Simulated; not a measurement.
# GeTaP2O8, PBEsol: a self-consistent calculation at fixed positions

Program: an electronic-structure code (development build), plane waves with its own PAW datasets. The cell is a known structure type with other elements put in, at an estimated volume. It was generated, and needn't be a real material.

## Input

Lengths are in Å, energies in eV and positions fractional. Keys for the starting density, mixing and convergence are left out.

```yaml
crystal:
  lattice:
    - [3.752984, 2.39096, 0.0]
    - [3.752984, -2.39096, 0.0]
    - [0.627641, 0.0, -7.24093]
  atoms:
    - { symbol: Ge, position: [0.0, 0.0, 0.0] }
    - { symbol: Ta, position: [0.0, 0.0, 0.5] }
    - { symbol: P, position: [0.36962, 0.36962, 0.80495] }
    - { symbol: P, position: [0.63038, 0.63038, 0.19505] }
    - { symbol: O, position: [0.2314, 0.2314, 0.9527] }
    - { symbol: O, position: [0.7686, 0.7686, 0.0473] }
    - { symbol: O, position: [0.3175, 0.3175, 0.6172] }
    - { symbol: O, position: [0.6825, 0.6825, 0.3828] }
    - { symbol: O, position: [0.7288, 0.2294, 0.826] }
    - { symbol: O, position: [0.7706, 0.2712, 0.174] }
    - { symbol: O, position: [0.2712, 0.7706, 0.174] }
    - { symbol: O, position: [0.2294, 0.7288, 0.826] }
kpoints:
  mp_grid: { grid: [5, 5, 3], shift: [0.0, 0.0, 0.0] }
magnetization:
  spin_polarized: false
scf:
  occupations: { method: fermi_dirac }
  lower_state_search: "off"
hamiltonian:
  pseudopotentials: { kind: paw }
  xc: pbesol
basis:
  ecutwfc: 420
```

## Result

- Free energy: -20021.3403 eV per cell, -1668.4450 eV per atom (its zero depends on the PAW datasets)
- Energy extrapolated to zero smearing: -20021.2011 eV per cell
- Valence electrons: 85
- k-points at the start of the run: 24
- Spin: not polarised

Electrons near each atom are the smooth valence density's integral over a sphere (radii in Å: Ge 1.40, Ta 1.40, P 1.39, O 0.95). The spheres may overlap, only waves up to 11 Å⁻¹ are summed, and the values aren't ionic charges.

| Atom | Electrons |
|---|---|
| Ge 1 | 16.44 |
| Ta 2 | 10.67 |
| P 3 | 11.77 |
| P 4 | 11.77 |
| O 5 | 6.18 |
| O 6 | 6.18 |
| O 7 | 5.92 |
| O 8 | 5.92 |
| O 9 | 6.12 |
| O 10 | 6.12 |
| O 11 | 6.12 |
| O 12 | 6.12 |

Long-wave Fourier components of the smooth valence density, as its integral over the cell times exp(-iG·r), in electrons:

| h k l | d, Å | Re | Im |
|---|---|---|---|
| 0 0 1 | 7.241 | 17.2 | 0.00 |
| 0 1 0 | 4.029 | 12.8 | 0.00 |
| 1 0 0 | 4.029 | 12.8 | 0.00 |
| 1 1 0 | 3.739 | 20.9 | 0.00 |
| 0 0 2 | 3.620 | 12.6 | 0.00 |
| 0 1 1 | 3.592 | 17.5 | 0.00 |
| 1 0 1 | 3.592 | 17.5 | 0.00 |
| 0 1 -1 | 3.453 | -5.71 | 0.00 |
| 1 0 -1 | 3.453 | -5.71 | 0.00 |
| 1 1 1 | 3.446 | -5.65 | 0.00 |
| 1 1 -1 | 3.211 | 18.6 | 0.00 |
| 0 1 2 | 2.757 | 15.2 | 0.00 |
| 1 0 2 | 2.757 | 15.2 | 0.00 |
| 1 1 2 | 2.721 | 0.55 | 0.00 |

This state isn't known to be the ground state.
